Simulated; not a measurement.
# NBiCa3, a composed functional: a self-consistent calculation at fixed positions

Program: an electronic-structure code (development build), plane waves with its own PAW datasets. The cell matches entry 1527230 of the Crystallography Open Database, at 1.000 times its volume per atom.

## Input

Lengths are in Å, energies in eV and positions fractional. Keys for the starting density, mixing and convergence are left out.

```yaml
crystal:
  lattice:
    - [4.888814, 0.0, 0.0]
    - [0.0, 4.888814, 0.0]
    - [0.0, 0.0, 4.888814]
  atoms:
    - { symbol: "N", position: [0.5, 0.5, 0.5] }
    - { symbol: Bi, position: [0.0, 0.0, 0.0] }
    - { symbol: Ca, position: [0.0, 0.5, 0.5] }
    - { symbol: Ca, position: [0.5, 0.0, 0.5] }
    - { symbol: Ca, position: [0.5, 0.5, 0.0] }
kpoints:
  mp_grid: { grid: [4, 4, 4], shift: [0.5, 0.5, 0.5] }
magnetization:
  spin_polarized: false
scf:
  occupations: { method: fermi_dirac }
  lower_state_search: "off"
hamiltonian:
  pseudopotentials: { kind: paw }
  xc: { exchange: { slater: 0.58, rpw86: 0.42 }, correlation: lda }
basis:
  ecutwfc: 420
```

## Result

- Free energy: -18106.1757 eV per cell, -3621.2351 eV per atom (its zero depends on the PAW datasets)
- Energy extrapolated to zero smearing: -18106.1757 eV per cell
- Valence electrons: 50
- k-points at the start of the run: 4
- Spin: not polarised

Electrons near each atom are the smooth valence density's integral over a sphere (radii in Å: N 1.02, Bi 1.40, Ca 1.40). The spheres may overlap, only waves up to 11 Å⁻¹ are summed, and the values aren't ionic charges.

| Atom | Electrons |
|---|---|
| N 1 | 4.76 |
| Bi 2 | 13.04 |
| Ca 3 | 8.55 |
| Ca 4 | 8.55 |
| Ca 5 | 8.55 |

Long-wave Fourier components of the smooth valence density, as its integral over the cell times exp(-iG·r), in electrons:

| h k l | d, Å | Re | Im |
|---|---|---|---|
| 0 0 1 | 4.889 | -0.67 | 0.00 |
| 0 1 0 | 4.889 | -0.67 | 0.00 |
| 1 0 0 | 4.889 | -0.67 | 0.00 |
| 0 1 1 | 3.457 | 6.94 | 0.00 |
| 0 1 -1 | 3.457 | 6.94 | 0.00 |
| 1 0 1 | 3.457 | 6.94 | 0.00 |
| 1 0 -1 | 3.457 | 6.94 | 0.00 |
| 1 1 0 | 3.457 | 6.94 | 0.00 |
| 1 -1 0 | 3.457 | 6.94 | 0.00 |
| 1 1 1 | 2.823 | 20.0 | 0.00 |
| 1 1 -1 | 2.823 | 20.0 | 0.00 |
| 1 -1 1 | 2.823 | 20.0 | 0.00 |
| 1 -1 -1 | 2.823 | 20.0 | 0.00 |
| 0 0 2 | 2.444 | 22.8 | 0.00 |

This state isn't known to be the ground state.
